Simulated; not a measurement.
# Sc3Rh9LaCsSb2O7, r2SCAN: a self-consistent calculation at fixed positions

Program: an electronic-structure code (development build), plane waves with its own PAW datasets. The cell is a stack of two films. It was generated, and needn't be a real material.

## Input

Lengths are in Å, energies in eV and positions fractional. Keys for the starting density, mixing and convergence are left out.

```yaml
crystal:
  lattice:
    - [4.060998, 0.027447, 0.131603]
    - [0.027447, 3.903121, -0.089593]
    - [0.802236, -0.546151, 24.896249]
  atoms:
    - { symbol: Sc, position: [0.890972, 0.87931, 0.114101] }
    - { symbol: Sc, position: [0.903642, 0.874074, 0.271619] }
    - { symbol: Sc, position: [0.902483, 0.862132, 0.419235] }
    - { symbol: Rh, position: [0.469362, 0.884688, 0.036577] }
    - { symbol: Rh, position: [0.438947, 0.884629, 0.187126] }
    - { symbol: Rh, position: [0.437307, 0.935934, 0.347944] }
    - { symbol: Rh, position: [0.353133, 0.360351, 0.12008] }
    - { symbol: Rh, position: [0.429831, 0.393052, 0.2749] }
    - { symbol: Rh, position: [0.441339, 0.356651, 0.41791] }
    - { symbol: Rh, position: [0.922132, 0.368286, 0.030835] }
    - { symbol: Rh, position: [0.906422, 0.397299, 0.187843] }
    - { symbol: Rh, position: [0.859284, 0.345839, 0.347429] }
    - { symbol: La, position: [0.249764, 0.618184, 0.523816] }
    - { symbol: Cs, position: [0.30717, 0.689905, 0.764334] }
    - { symbol: Sb, position: [0.783105, 0.162074, 0.624415] }
    - { symbol: Sb, position: [0.742155, 0.160615, 0.917353] }
    - { symbol: O, position: [0.217153, 0.113827, 0.594933] }
    - { symbol: O, position: [0.753612, 0.693665, 0.601694] }
    - { symbol: O, position: [0.258502, 0.095071, 0.934442] }
    - { symbol: O, position: [0.779639, 0.643812, 0.936035] }
    - { symbol: O, position: [0.790861, 0.097057, 0.697295] }
    - { symbol: O, position: [0.756791, 0.12211, 0.833363] }
    - { symbol: O, position: [0.799224, 0.164642, 0.512728] }
kpoints:
  mp_grid: { grid: [5, 5, 1], shift: [0.5, 0.5, 0.0] }
magnetization:
  spin_polarized: false
scf:
  occupations: { method: fermi_dirac }
  lower_state_search: "off"
hamiltonian:
  pseudopotentials: { kind: paw }
  xc: r2scan
basis:
  ecutwfc: 500
```

## Result

- Free energy: -93089.2575 eV per cell, -4047.3590 eV per atom (its zero depends on the PAW datasets)
- Energy extrapolated to zero smearing: -93088.9833 eV per cell
- Valence electrons: 278
- k-points at the start of the run: 13
- Spin: not polarised

Electrons near each atom are the smooth valence density's integral over a sphere (radii in Å: Sc 1.40, Rh 1.40, La 1.40, Cs 1.40, Sb 1.40, O 0.95). The spheres may overlap, only waves up to 11 Å⁻¹ are summed, and the values aren't ionic charges.

| Atom | Electrons |
|---|---|
| Sc 1 | 9.88 |
| Sc 2 | 9.79 |
| Sc 3 | 9.73 |
| Rh 4 | 16.04 |
| Rh 5 | 16.38 |
| Rh 6 | 16.70 |
| Rh 7 | 16.42 |
| Rh 8 | 16.34 |
| Rh 9 | 16.63 |
| Rh 10 | 16.01 |
| Rh 11 | 16.43 |
| Rh 12 | 16.71 |
| La 13 | 8.12 |
| Cs 14 | 6.68 |
| Sb 15 | 13.83 |
| Sb 16 | 13.31 |
| O 17 | 5.77 |
| O 18 | 5.77 |
| O 19 | 5.62 |
| O 20 | 5.70 |
| O 21 | 5.66 |
| O 22 | 5.49 |
| O 23 | 5.54 |

Long-wave Fourier components of the smooth valence density, as its integral over the cell times exp(-iG·r), in electrons:

| h k l | d, Å | Re | Im |
|---|---|---|---|
| 0 0 1 | 24.838 | 7.50 | -74.4 |
| 0 0 2 | 12.419 | 5.31 | -7.13 |
| 0 0 3 | 8.279 | 21.3 | 1.95 |
| 0 0 4 | 6.209 | -29.9 | -0.96 |
| 0 0 5 | 4.968 | 16.2 | 12.6 |
| 0 0 6 | 4.140 | -7.13 | -5.62 |
| 1 0 0 | 4.054 | -14.3 | 30.1 |
| 1 0 1 | 4.043 | -14.2 | 18.1 |
| 1 0 -1 | 3.961 | 16.1 | -15.2 |
| 1 0 2 | 3.930 | -0.10 | -7.85 |
| 0 1 0 | 3.900 | 13.3 | -34.9 |
| 0 1 -1 | 3.880 | 2.58 | -15.3 |
| 0 1 1 | 3.826 | 0.74 | 20.0 |
| 1 0 -2 | 3.782 | 12.3 | 13.3 |

This state isn't known to be the ground state.
